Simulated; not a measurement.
# NiSbY, a composed functional: a self-consistent calculation at fixed positions

Program: an electronic-structure code (development build), plane waves with its own PAW datasets. The cell is a crystal's, with a point defect. It was generated, and needn't be a real material.

## Input

Lengths are in Å, energies in eV and positions fractional. Keys for the starting density, mixing and convergence are left out.

```yaml
crystal:
  lattice:
    - [-0.029922, 3.165596, 3.1152]
    - [3.21177, -0.054182, 3.13946]
    - [3.167348, 3.145435, -0.009761]
  atoms:
    - { symbol: Ni, position: [0.315639, 0.198885, 0.158198] }
    - { symbol: Sb, position: [0.967589, 0.983122, 0.00578] }
    - { symbol: "Y", position: [0.528531, 0.55648, 0.414905] }
kpoints:
  mp_grid: { grid: [3, 3, 3], shift: [0, 0, 0] }
magnetization:
  spin_polarized: false
scf:
  occupations: { method: fermi_dirac }
hamiltonian:
  pseudopotentials: { kind: paw }
  xc: { preset: r2scan0, exx: 0.383 }
basis:
  ecutwfc: 500
```

## Result

The hybrid ran on the mesh above. Its free energy and density were then corrected to a 5×5×5 mesh, by adding the change that an r2SCAN run showed between the two meshes.

- Free energy: -16201.1958 eV per cell, -5400.3986 eV per atom (its zero depends on the PAW datasets)
- Valence electrons: 44
- k-points at the start of the run: 14
- Spin: not polarised

Electrons near each atom are the smooth valence density's integral over a sphere (radii in Å: Ni 1.38, Sb 1.40, Y 1.40). The spheres may overlap, only waves up to 11 Å⁻¹ are summed, and the values aren't ionic charges.

| Atom | Electrons |
|---|---|
| Ni 1 | 18.03 |
| Sb 2 | 13.41 |
| Y 3 | 8.98 |

Long-wave Fourier components of the smooth valence density, as the integral over the cell of the density times exp(-iG·r), in electrons:

| h k l | d, Å | Re | Im |
|---|---|---|---|
| 0 1 0 | 3.710 | 9.16 | -10.9 |
| 1 0 0 | 3.672 | -2.16 | -10.5 |
| 0 0 1 | 3.643 | 13.0 | -16.2 |
| 1 1 1 | 3.628 | -3.43 | 16.0 |
| 0 1 1 | 3.204 | 6.11 | -9.46 |
| 1 0 1 | 3.182 | 0.48 | 1.19 |
| 1 1 0 | 3.132 | -0.56 | 1.35 |
| 1 -1 0 | 2.284 | 18.9 | -6.63 |
| 1 2 1 | 2.245 | 17.4 | 9.64 |
| 0 1 -1 | 2.244 | 19.9 | -4.64 |
| 1 0 -1 | 2.235 | 15.3 | -10.4 |
| 1 1 2 | 2.232 | 15.0 | 13.4 |
| 2 1 1 | 2.220 | 20.7 | 3.22 |
| 0 2 1 | 1.943 | -6.83 | 4.93 |

This state isn't known to be the ground state. Spin polarisation was switched off, and a magnetic state may lie much lower.
